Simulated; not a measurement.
# V2Cl2O2, HSE06: a self-consistent calculation at fixed positions

Program: an electronic-structure code (development build), plane waves with its own PAW datasets. The cell is a known structure type with other elements put in, at an estimated volume. It was generated, and needn't be a real material.

## Input

Lengths are in Å, energies in eV and positions fractional. Keys for the starting density, mixing and convergence are left out.

```yaml
crystal:
  lattice:
    - [3.878823, 0.0, 0.0]
    - [0.0, 8.123979, 0.0]
    - [0.0, 0.0, 3.388326]
  atoms:
    - { symbol: V, position: [0.25, 0.11568, 0.75], spin: 2.0 }
    - { symbol: V, position: [0.75, 0.88432, 0.25], spin: 2.0 }
    - { symbol: Cl, position: [0.25, 0.33003, 0.25], spin: 0.0 }
    - { symbol: Cl, position: [0.75, 0.66997, 0.75], spin: 0.0 }
    - { symbol: O, position: [0.25, 0.95168, 0.25], spin: 0.0 }
    - { symbol: O, position: [0.75, 0.04832, 0.75], spin: 0.0 }
kpoints:
  mp_grid: { grid: [5, 3, 5], shift: [0, 0, 0] }
magnetization:
  spin_polarized: true
scf:
  occupations: { method: fermi_dirac }
hamiltonian:
  pseudopotentials: { kind: paw }
  xc: hse06
basis:
  ecutwfc: 420
```

## Result

- Free energy: -9125.0145 eV per cell, -1520.8357 eV per atom (its zero depends on the PAW datasets)
- Energy extrapolated to zero smearing: -9125.0145 eV per cell
- Valence electrons: 52
- k-points at the start of the run: 18
- Spin: collinear
- Total spin moment of the cell: about 4.0 μB

Electrons near each atom are the smooth valence density's integral over a sphere (radii in Å: V 1.40, Cl 1.28, O 0.95). The spheres may overlap, only waves up to 11 Å⁻¹ are summed, and the values aren't ionic charges. The spin moments are the program's own, from other spheres that don't overlap.

| Atom | Electrons | Spin moment, μB |
|---|---|---|
| V 1 | 12.18 | 1.58 |
| V 2 | 12.18 | 1.58 |
| Cl 3 | 6.26 | -0.01 |
| Cl 4 | 6.26 | -0.01 |
| O 5 | 5.76 | 0.00 |
| O 6 | 5.76 | 0.00 |

Long-wave Fourier components of the smooth valence density, as its integral over the cell times exp(-iG·r), in electrons:

| h k l | d, Å | Re | Im |
|---|---|---|---|
| 0 1 0 | 8.124 | 22.7 | 0.00 |
| 0 2 0 | 4.062 | 5.63 | 0.00 |
| 1 1 0 | 3.500 | -16.5 | 0.00 |
| 1 -1 0 | 3.500 | 16.5 | 0.00 |
| 0 1 1 | 3.127 | 7.28 | 0.00 |
| 0 1 -1 | 3.127 | -7.28 | 0.00 |
| 1 2 0 | 2.805 | -5.41 | 0.00 |
| 1 -2 0 | 2.805 | 5.41 | 0.00 |
| 0 3 0 | 2.708 | 2.40 | 0.00 |
| 0 2 1 | 2.602 | 23.9 | 0.00 |
| 0 2 -1 | 2.602 | -23.9 | 0.00 |
| 1 0 1 | 2.552 | 1.16 | 0.00 |
| 1 0 -1 | 2.552 | -1.16 | 0.00 |
| 1 1 1 | 2.434 | 5.36 | 0.00 |

This state isn't known to be the ground state. A hybrid can settle in a wrong state on a partly filled d or f shell, so these values are doubtful.
